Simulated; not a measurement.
# ReBeI3, PBE: a self-consistent calculation at fixed positions

Program: an electronic-structure code (development build), plane waves with its own PAW datasets. The cell is a known structure type with other elements put in, then strained and with its atoms displaced. It was generated, and needn't be a real material.

## Input

Lengths are in Å, energies in eV and positions fractional. Keys for the starting density, mixing and convergence are left out.

```yaml
crystal:
  lattice:
    - [5.434353, 0.084429, -0.041357]
    - [0.084429, 5.373374, -0.150074]
    - [-0.041357, -0.150074, 5.475583]
  atoms:
    - { symbol: Re, position: [0.938211, 0.03379, 0.053585] }
    - { symbol: Be, position: [0.541361, 0.44969, 0.598319] }
    - { symbol: I, position: [0.484793, 0.970635, 0.008999] }
    - { symbol: I, position: [0.04876, 0.519496, 0.050271] }
    - { symbol: I, position: [0.998407, 0.011714, 0.496933] }
kpoints:
  mp_grid: { grid: [4, 4, 4], shift: [0.5, 0.5, 0.5] }
magnetization:
  spin_polarized: false
scf:
  occupations: { method: fermi_dirac }
  lower_state_search: "off"
hamiltonian:
  pseudopotentials: { kind: paw }
  xc: pbe
basis:
  ecutwfc: 420
```

## Result

- Free energy: -33493.4785 eV per cell, -6698.6957 eV per atom (its zero depends on the PAW datasets)
- Energy extrapolated to zero smearing: -33493.3780 eV per cell
- Valence electrons: 68
- k-points at the start of the run: 32
- Spin: not polarised

Electrons near each atom are the smooth valence density's integral over a sphere (radii in Å: Re 1.40, Be 1.31, I 1.40). The spheres may overlap, only waves up to 11 Å⁻¹ are summed, and the values aren't ionic charges.

| Atom | Electrons |
|---|---|
| Re 1 | 13.67 |
| Be 2 | 1.00 |
| I 3 | 15.16 |
| I 4 | 15.12 |
| I 5 | 15.18 |

Long-wave Fourier components of the smooth valence density, as its integral over the cell times exp(-iG·r), in electrons:

| h k l | d, Å | Re | Im |
|---|---|---|---|
| 0 0 1 | 5.469 | 24.0 | -8.86 |
| 1 0 0 | 5.432 | 23.7 | -0.54 |
| 0 1 0 | 5.365 | 24.6 | 0.34 |
| 0 1 -1 | 3.940 | -1.60 | 3.64 |
| 1 0 -1 | 3.881 | -3.70 | 5.54 |
| 1 1 0 | 3.877 | 0.20 | 2.80 |
| 1 0 1 | 3.828 | -3.66 | -7.86 |
| 1 -1 0 | 3.760 | -2.90 | 9.61 |
| 0 1 1 | 3.729 | -1.72 | 1.74 |
| 1 1 -1 | 3.240 | -24.1 | 2.73 |
| 1 -1 1 | 3.141 | -21.8 | 8.07 |
| 1 1 1 | 3.091 | -20.0 | 3.96 |
| 1 -1 -1 | 3.057 | -26.1 | 5.16 |
| 0 0 2 | 2.734 | 31.7 | -11.1 |

This state isn't known to be the ground state.
